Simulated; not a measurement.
# Cl2Ba2O2Co, r2SCAN +U: a self-consistent calculation at fixed positions

Program: an electronic-structure code (development build), plane waves with its own PAW datasets. The cell is a known structure type with other elements put in, at an estimated volume. It was generated, and needn't be a real material.

## Input

Lengths are in Å, energies in eV and positions fractional. Keys for the starting density, mixing and convergence are left out.

```yaml
crystal:
  lattice:
    - [0.0, 4.39111822, 0.0]
    - [4.39111822, 0.0, 0.0]
    - [2.19555911, 2.19555911, -7.44929801]
  atoms:
    - { symbol: Cl, position: [0.75, 0.25, 0.5] }
    - { symbol: Cl, position: [0.25, 0.75, 0.5] }
    - { symbol: Ba, position: [0.3652, 0.3652, 0.2696] }
    - { symbol: Ba, position: [0.6348, 0.6348, 0.7304] }
    - { symbol: O, position: [0.5, 0.0, 0.0] }
    - { symbol: O, position: [0.0, 0.5, 0.0] }
    - { symbol: Co, position: [0.0, 0.0, 0.0] }
kpoints:
  mp_grid: { grid: [4, 4, 3], shift: [0.0, 0.0, 0.0] }
magnetization:
  spin_polarized: true
scf:
  occupations: { method: fermi_dirac }
hamiltonian:
  pseudopotentials: { kind: paw }
  xc: r2scan
  hubbard:
    projectors: all-electron-ortho-atomic
    sites: [{ species: Co, l: d, u: 3.93, j: 0.47 }]
basis:
  ecutwfc: 500
```

## Result

- Free energy: -20372.1090 eV per cell, -2910.3013 eV per atom (its zero depends on the PAW datasets)
- Energy extrapolated to zero smearing: -20372.1087 eV per cell
- Valence electrons: 63
- k-points at the start of the run: 17
- Spin: collinear
- Total spin moment of the cell: about 3.0 μB

Electrons near each atom are the smooth valence density's integral over a sphere (radii in Å: Cl 1.28, Ba 1.40, O 0.95, Co 1.39). The spheres may overlap, only waves up to 11 Å⁻¹ are summed, and the values aren't ionic charges. The spin moments are the program's own, from other spheres that don't overlap.

| Atom | Electrons | Spin moment, μB |
|---|---|---|
| Cl 1 | 6.45 | 0.00 |
| Cl 2 | 6.45 | 0.00 |
| Ba 3 | 7.47 | 0.00 |
| Ba 4 | 7.47 | 0.00 |
| O 5 | 5.58 | 0.08 |
| O 6 | 5.58 | 0.08 |
| Co 7 | 15.85 | 2.65 |

Eigenvalues of the Hubbard occupation matrices (spin up; spin down):

- Co 7 3d: 0.98 0.99 1.00 1.00 1.00; 0.03 0.04 0.17 0.98 1.00

Long-wave Fourier components of the smooth valence density, as its integral over the cell times exp(-iG·r), in electrons:

| h k l | d, Å | Re | Im |
|---|---|---|---|
| 0 0 1 | 7.449 | 13.1 | 0.00 |
| 0 1 0 | 4.212 | 6.67 | 0.00 |
| 0 1 1 | 4.212 | 6.67 | 0.00 |
| 1 0 0 | 4.212 | 6.67 | 0.00 |
| 1 0 1 | 4.212 | 6.67 | 0.00 |
| 0 0 2 | 3.725 | 23.8 | 0.00 |
| 0 1 2 | 3.290 | 19.6 | 0.00 |
| 0 1 -1 | 3.290 | 19.6 | 0.00 |
| 1 0 2 | 3.290 | 19.6 | 0.00 |
| 1 0 -1 | 3.290 | 19.6 | 0.00 |
| 1 1 1 | 3.105 | 2.95 | 0.00 |
| 1 -1 0 | 3.105 | 3.01 | 0.00 |
| 1 1 0 | 2.866 | 9.13 | 0.00 |
| 1 1 2 | 2.866 | 9.13 | 0.00 |

This state isn't known to be the ground state.
